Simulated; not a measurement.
# PbVF3, a composed functional: a self-consistent calculation at fixed positions

Program: an electronic-structure code (development build), plane waves with its own PAW datasets. The cell is a known structure type with other elements put in, at an estimated volume. It was generated, and needn't be a real material.

## Input

Lengths are in Å, energies in eV and positions fractional. Keys for the starting density, mixing and convergence are left out.

```yaml
crystal:
  lattice:
    - [4.07363806, 0.0, 0.0]
    - [0.0, 4.07363806, 0.0]
    - [0.0, 0.0, 4.15506127]
  atoms:
    - { symbol: Pb, position: [0.0, 0.0, 0.0] }
    - { symbol: V, position: [0.5, 0.5, 0.523], spin: 2.0 }
    - { symbol: F, position: [0.5, 0.5, 0.066] }
    - { symbol: F, position: [0.5, 0.0, 0.567] }
    - { symbol: F, position: [0.0, 0.5, 0.567] }
kpoints:
  mp_grid: { grid: [3, 3, 3], shift: [0, 0, 0] }
magnetization:
  spin_polarized: true
scf:
  occupations: { method: fermi_dirac, width: 0.1363 }
hamiltonian:
  pseudopotentials: { kind: paw }
  xc: { exchange: pbe, correlation: pbe, exx: { coeff: 0.135 } }
basis:
  ecutwfc: 420
```

## Result

The hybrid ran on the mesh above. Its free energy and density were then corrected to a 5×5×4 mesh, by adding the change that a PBE run showed between the two meshes.

- Free energy: -17244.8623 eV per cell, -3448.9725 eV per atom (its zero depends on the PAW datasets)
- Valence electrons: 48
- k-points at the start of the run: 6
- Spin: collinear
- Total spin moment of the cell: about 2.7 μB

Electrons near each atom are the smooth valence density's integral over a sphere (radii in Å: Pb 1.40, V 1.40, F 0.96). The spheres may overlap, only waves up to 11 Å⁻¹ are summed, and the values aren't ionic charges. The spin moments are the program's own, from other spheres that don't overlap.

| Atom | Electrons | Spin moment, μB |
|---|---|---|
| Pb 1 | 11.82 | -0.10 |
| V 2 | 12.54 | 2.05 |
| F 3 | 6.76 | 0.03 |
| F 4 | 6.76 | 0.02 |
| F 5 | 6.76 | 0.02 |

Long-wave Fourier components of the smooth valence density, as its integral over the cell times exp(-iG·r), in electrons:

| h k l | d, Å | Re | Im |
|---|---|---|---|
| 0 0 1 | 4.155 | -5.83 | 3.95 |
| 0 1 0 | 4.074 | -6.50 | 0.00 |
| 1 0 0 | 4.074 | -6.50 | 0.00 |
| 0 1 1 | 2.909 | 10.4 | 1.00 |
| 0 1 -1 | 2.909 | 10.4 | -1.00 |
| 1 0 1 | 2.909 | 10.4 | 1.00 |
| 1 0 -1 | 2.909 | 10.4 | -1.00 |
| 1 1 0 | 2.881 | 9.91 | 0.00 |
| 1 -1 0 | 2.881 | 9.91 | 0.00 |
| 1 1 1 | 2.367 | 11.6 | -4.74 |
| 1 1 -1 | 2.367 | 11.6 | 4.74 |
| 1 -1 1 | 2.367 | 11.6 | -4.74 |
| 1 -1 -1 | 2.367 | 11.6 | 4.74 |
| 0 0 2 | 2.078 | 18.8 | -11.1 |

This state isn't known to be the ground state.
